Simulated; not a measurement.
# As4Be6, a composed functional: a self-consistent calculation at fixed positions

Program: an electronic-structure code (development build), plane waves with its own PAW datasets. The cell is a known structure type with other elements put in, then strained and with its atoms displaced. It was generated, and needn't be a real material.

## Input

Lengths are in Å, energies in eV and positions fractional. Keys for the starting density, mixing and convergence are left out.

```yaml
crystal:
  lattice:
    - [0.017934, 5.415196, 0.004]
    - [5.311078, 0.017934, 0.000394]
    - [2.66421, 2.713556, -4.049152]
  atoms:
    - { symbol: As, position: [0.020474, 0.997573, 0.008357] }
    - { symbol: As, position: [0.502727, 0.504035, 0.009405] }
    - { symbol: As, position: [0.752164, 0.266325, 0.480738] }
    - { symbol: As, position: [0.216364, 0.740127, 0.551307] }
    - { symbol: Be, position: [0.669106, 0.192284, 0.002286] }
    - { symbol: Be, position: [0.166269, 0.246719, 0.053374] }
    - { symbol: Be, position: [0.273102, 0.809285, 0.038988] }
    - { symbol: Be, position: [0.809666, 0.683327, 0.02043] }
    - { symbol: Be, position: [0.195033, 0.237598, 0.523738] }
    - { symbol: Be, position: [0.702367, 0.718138, 0.540267] }
kpoints:
  mp_grid: { grid: [2, 2, 3], shift: [0, 0, 0] }
magnetization:
  spin_polarized: false
scf:
  occupations: { method: gaussian, width: 0.2892 }
hamiltonian:
  pseudopotentials: { kind: paw }
  xc:
    exchange: pbe
    correlation: pbe
    exx: [{ coeff: 0.259, omega: 1.031 }, { coeff: 0.074 }]
basis:
  ecutwfc: 420
```

## Result

The hybrid ran on the mesh above. Its free energy and density were then corrected to a 4×4×5 mesh, by adding the change that a PBE run showed between the two meshes.

- Free energy: -19975.3501 eV per cell, -1997.5350 eV per atom (its zero depends on the PAW datasets)
- Valence electrons: 72
- k-points at the start of the run: 8
- Spin: not polarised

Electrons near each atom are the smooth valence density's integral over a sphere (radii in Å: As 1.40, Be 1.31). The spheres may overlap, only waves up to 11 Å⁻¹ are summed, and the values aren't ionic charges.

| Atom | Electrons |
|---|---|
| As 1 | 15.44 |
| As 2 | 15.21 |
| As 3 | 14.24 |
| As 4 | 14.20 |
| Be 5 | 2.40 |
| Be 6 | 3.10 |
| Be 7 | 3.13 |
| Be 8 | 2.69 |
| Be 9 | 2.28 |
| Be 10 | 2.33 |

Long-wave Fourier components of the smooth valence density, as its integral over the cell times exp(-iG·r), in electrons:

| h k l | d, Å | Re | Im |
|---|---|---|---|
| 1 0 0 | 4.505 | 3.01 | -1.17 |
| 1 0 1 | 4.499 | 2.17 | -1.52 |
| 0 1 0 | 4.442 | -1.78 | 0.44 |
| 0 1 1 | 4.442 | -2.98 | 0.88 |
| 0 0 1 | 4.051 | 2.66 | 0.70 |
| 1 1 1 | 3.804 | 1.00 | -2.20 |
| 1 -1 0 | 3.779 | 1.51 | -4.57 |
| 1 1 0 | 2.775 | 37.1 | -0.71 |
| 1 1 2 | 2.772 | 36.1 | -5.89 |
| 1 -1 -1 | 2.765 | 36.3 | 3.10 |
| 1 -1 1 | 2.762 | 36.8 | -2.43 |
| 2 0 1 | 2.708 | 36.7 | -1.74 |
| 0 2 1 | 2.655 | 36.5 | -3.81 |
| 1 0 -1 | 2.418 | -5.23 | -2.10 |

This state isn't known to be the ground state.
